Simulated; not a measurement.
# B3N6NaSr4, PBE: a self-consistent calculation at fixed positions

Program: an electronic-structure code (development build), plane waves with its own PAW datasets. The cell is strained, with displaced atoms. It was generated, and needn't be a real material.

## Input

Lengths are in Å, energies in eV and positions fractional. Keys for the starting density, mixing and convergence are left out.

```yaml
crystal:
  lattice:
    - [-3.904687, 3.819375, 3.816544]
    - [3.753294, -3.867382, 3.713158]
    - [3.91284, 3.875535, -3.864551]
  atoms:
    - { symbol: B, position: [0.008071, 0.503828, 0.502596] }
    - { symbol: B, position: [0.494516, 0.995368, 0.499573] }
    - { symbol: B, position: [0.488759, 0.511681, 0.995797] }
    - { symbol: "N", position: [0.985638, 0.321016, 0.322509] }
    - { symbol: "N", position: [0.3158, 0.995973, 0.316469] }
    - { symbol: "N", position: [0.993715, 0.669495, 0.679936] }
    - { symbol: "N", position: [0.672462, 0.011723, 0.67498] }
    - { symbol: "N", position: [0.326409, 0.329362, 0.994257] }
    - { symbol: "N", position: [0.686908, 0.683695, 0.000314] }
    - { symbol: Na, position: [0.003701, 0.989362, 0.012952] }
    - { symbol: Sr, position: [0.495942, 0.504286, 0.488071] }
    - { symbol: Sr, position: [0.485436, 0.993005, 0.971979] }
    - { symbol: Sr, position: [0.997168, 0.019584, 0.500841] }
    - { symbol: Sr, position: [0.99495, 0.488239, 0.999412] }
kpoints:
  mp_grid: { grid: [4, 4, 4], shift: [0.0, 0.5, 0.0] }
magnetization:
  spin_polarized: false
scf:
  occupations: { method: fermi_dirac }
  lower_state_search: "off"
hamiltonian:
  pseudopotentials: { kind: paw }
  xc: pbe
basis:
  ecutwfc: 420
```

## Result

- Free energy: -18449.1583 eV per cell, -1317.7970 eV per atom (its zero depends on the PAW datasets)
- Energy extrapolated to zero smearing: -18449.1583 eV per cell
- Valence electrons: 88
- k-points at the start of the run: 32
- Spin: not polarised

Electrons near each atom are the smooth valence density's integral over a sphere (radii in Å: B 1.15, N 1.02, Na 1.40, Sr 1.40). The spheres may overlap, only waves up to 11 Å⁻¹ are summed, and the values aren't ionic charges.

| Atom | Electrons |
|---|---|
| B 1 | 4.43 |
| B 2 | 4.40 |
| B 3 | 4.45 |
| N 4 | 5.12 |
| N 5 | 5.00 |
| N 6 | 5.02 |
| N 7 | 5.14 |
| N 8 | 5.13 |
| N 9 | 5.01 |
| Na 10 | 8.51 |
| Sr 11 | 8.04 |
| Sr 12 | 8.05 |
| Sr 13 | 8.04 |
| Sr 14 | 8.07 |

Long-wave Fourier components of the smooth valence density, as its integral over the cell times exp(-iG·r), in electrons:

| h k l | d, Å | Re | Im |
|---|---|---|---|
| 1 0 -1 | 5.479 | 6.80 | 0.85 |
| 0 0 1 | 5.434 | 6.99 | 0.34 |
| 1 -1 0 | 5.424 | 6.03 | 0.58 |
| 0 1 -1 | 5.414 | 6.30 | 0.81 |
| 1 0 0 | 5.346 | 7.14 | -0.40 |
| 0 1 0 | 5.265 | 6.65 | -0.27 |
| 1 -1 1 | 3.847 | 0.62 | -3.72 |
| 1 -1 -1 | 3.831 | 0.65 | 0.37 |
| 1 1 -1 | 3.762 | 0.38 | 2.77 |
| 1 0 -2 | 3.172 | -5.57 | 2.93 |
| 0 1 -2 | 3.164 | -5.93 | 0.70 |
| 2 -1 -1 | 3.155 | -5.43 | -2.01 |
| 1 1 -2 | 3.148 | -5.74 | 0.98 |
| 2 -1 0 | 3.133 | -5.70 | -0.47 |

This state isn't known to be the ground state.
